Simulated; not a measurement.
# Ge2Rh2Tb, r2SCAN +U: a self-consistent calculation at fixed positions

Program: an electronic-structure code (development build), plane waves with its own PAW datasets. The cell is strained, with displaced atoms. It was generated, and needn't be a real material.

## Input

Lengths are in Å, energies in eV and positions fractional. Keys for the starting density, mixing and convergence are left out.

```yaml
crystal:
  lattice:
    - [0.000524, 4.028912, 0.006601]
    - [4.027896, 0.000524, -0.004195]
    - [2.019446, 2.006479, -5.017408]
  atoms:
    - { symbol: Ge, position: [0.376673, 0.354647, 0.235334], spin: 0.0 }
    - { symbol: Ge, position: [0.593581, 0.623045, 0.758983], spin: 0.0 }
    - { symbol: Rh, position: [0.723959, 0.252507, 0.49527], spin: 1.0 }
    - { symbol: Rh, position: [0.246505, 0.732379, 0.496609], spin: 1.0 }
    - { symbol: Tb, position: [0.027809, 0.997315, 0.973465], spin: 6.0 }
kpoints:
  mp_grid: { grid: [5, 5, 4], shift: [0.5, 0.0, 0.5] }
magnetization:
  spin_polarized: true
scf:
  occupations: { method: gaussian, width: 0.0515 }
hamiltonian:
  pseudopotentials: { kind: paw }
  xc: r2scan
  hubbard:
    projectors: all-electron-ortho-atomic
    sites: [{ species: Tb, l: f, u_eff: 4.74 }]
basis:
  ecutwfc: 500
```

## Result

- Free energy: -31397.3681 eV per cell, -6279.4736 eV per atom (its zero depends on the PAW datasets)
- Energy extrapolated to zero smearing: -31397.3672 eV per cell
- Valence electrons: 81
- k-points at the start of the run: 50
- Spin: collinear
- Total spin moment of the cell: about 6.2 μB

Electrons near each atom are the smooth valence density's integral over a sphere (radii in Å: Ge 1.40, Rh 1.40, Tb 1.40). The spheres may overlap, only waves up to 11 Å⁻¹ are summed, and the values aren't ionic charges. The spin moments are the program's own, from other spheres that don't overlap.

| Atom | Electrons | Spin moment, μB |
|---|---|---|
| Ge 1 | 13.61 | -0.01 |
| Ge 2 | 13.64 | -0.01 |
| Rh 3 | 16.65 | 0.01 |
| Rh 4 | 16.65 | 0.01 |
| Tb 5 | 16.73 | 6.09 |

Eigenvalues of the Hubbard occupation matrices (spin up; spin down):

- Tb 5 4f: 1.00 1.00 1.00 1.00 1.00 1.00 1.00; 0.00 0.00 0.00 0.00 0.01 0.01 1.00

Long-wave Fourier components of the smooth valence density, as the integral over the cell of the density times exp(-iG·r), in electrons:

| h k l | d, Å | Re | Im |
|---|---|---|---|
| 0 0 1 | 5.019 | -11.7 | 1.86 |
| 1 0 0 | 3.743 | -5.42 | -4.07 |
| 0 1 1 | 3.741 | -2.56 | 1.03 |
| 0 1 0 | 3.735 | -2.64 | -0.85 |
| 1 0 1 | 3.735 | 0.45 | -1.55 |
| 1 1 1 | 2.849 | 9.16 | 0.09 |
| 1 -1 0 | 2.848 | 8.95 | -2.59 |
| 1 0 -1 | 2.578 | 20.7 | -2.53 |
| 0 1 2 | 2.576 | 18.0 | 4.37 |
| 0 1 -1 | 2.571 | 23.4 | -0.83 |
| 1 0 2 | 2.570 | 20.2 | 2.90 |
| 0 0 2 | 2.509 | 9.95 | 3.51 |
| 1 -1 -1 | 2.481 | 30.7 | -3.00 |
| 1 1 0 | 2.478 | 27.9 | 1.10 |

This state isn't known to be the ground state. An open f shell has many self-consistent states, and a run often ends in a higher one.
